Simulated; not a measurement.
# Cs2Br2Se4, PBE with spin-orbit coupling: a self-consistent calculation at fixed positions

Program: an electronic-structure code (development build), plane waves with its own PAW datasets. The cell is a known structure type with other elements put in, at an estimated volume. It was generated, and needn't be a real material.

## Input

Lengths are in Å, energies in eV and positions fractional. Keys for the starting density, mixing and convergence are left out.

```yaml
crystal:
  lattice:
    - [2.096183, 3.630692, 0.0]
    - [-2.096183, 3.630692, 0.0]
    - [0.0, 0.0, 16.660866]
  atoms:
    - { symbol: Cs, position: [0.3333, 0.3334, 0.25] }
    - { symbol: Cs, position: [0.6666, 0.6667, 0.75] }
    - { symbol: Br, position: [0.0, 0.0, 0.0] }
    - { symbol: Br, position: [0.0, 0.0, 0.5] }
    - { symbol: Se, position: [0.3333, 0.3334, 0.59251] }
    - { symbol: Se, position: [0.6666, 0.6667, 0.09251] }
    - { symbol: Se, position: [0.3333, 0.3334, 0.90749] }
    - { symbol: Se, position: [0.6667, 0.6667, 0.40749] }
kpoints:
  mp_grid: { grid: [5, 5, 1], shift: [0.0, 0.0, 0.0] }
magnetization:
  noncollinear: true
  spin_orbit: true
scf:
  occupations: { method: fermi_dirac }
hamiltonian:
  pseudopotentials: { kind: paw_fr }
  xc: pbe
basis:
  ecutwfc: 420
```

## Result

- Free energy: -38792.7213 eV per cell, -4849.0902 eV per atom (its zero depends on the PAW datasets)
- Energy extrapolated to zero smearing: -38792.5480 eV per cell
- Valence electrons: 96
- k-points at the start of the run: 13
- Spin: spinor wavefunctions, with every site's spin moment under 0.01 μB

Electrons near each atom are the smooth valence density's integral over a sphere (radii in Å: Cs 1.40, Br 1.40, Se 1.40). The spheres may overlap, only waves up to 11 Å⁻¹ are summed, and the values aren't ionic charges.

| Atom | Electrons |
|---|---|
| Cs 1 | 6.68 |
| Cs 2 | 6.68 |
| Br 3 | 5.83 |
| Br 4 | 5.83 |
| Se 5 | 14.77 |
| Se 6 | 14.77 |
| Se 7 | 14.77 |
| Se 8 | 14.77 |

Long-wave Fourier components of the smooth valence density, as its integral over the cell times exp(-iG·r), in electrons:

| h k l | d, Å | Re | Im |
|---|---|---|---|
| 0 0 2 | 8.330 | 21.4 | 0.00 |
| 0 0 4 | 4.165 | -17.3 | 0.00 |
| 0 1 0 | 3.631 | -21.1 | 0.01 |
| 1 0 0 | 3.631 | -21.1 | -0.01 |
| 1 1 0 | 3.631 | -21.1 | 0.00 |
| 0 1 1 | 3.547 | 15.9 | -0.01 |
| 0 1 -1 | 3.547 | -15.9 | 0.01 |
| 1 0 1 | 3.547 | 15.9 | 0.00 |
| 1 0 -1 | 3.547 | -15.9 | 0.00 |
| 1 1 1 | 3.547 | -15.9 | 0.00 |
| 1 1 -1 | 3.547 | 15.9 | -0.01 |
| 0 1 2 | 3.328 | 1.07 | 0.00 |
| 0 1 -2 | 3.328 | 1.07 | 0.00 |
| 1 0 2 | 3.328 | 1.06 | 0.01 |

This state isn't known to be the ground state.
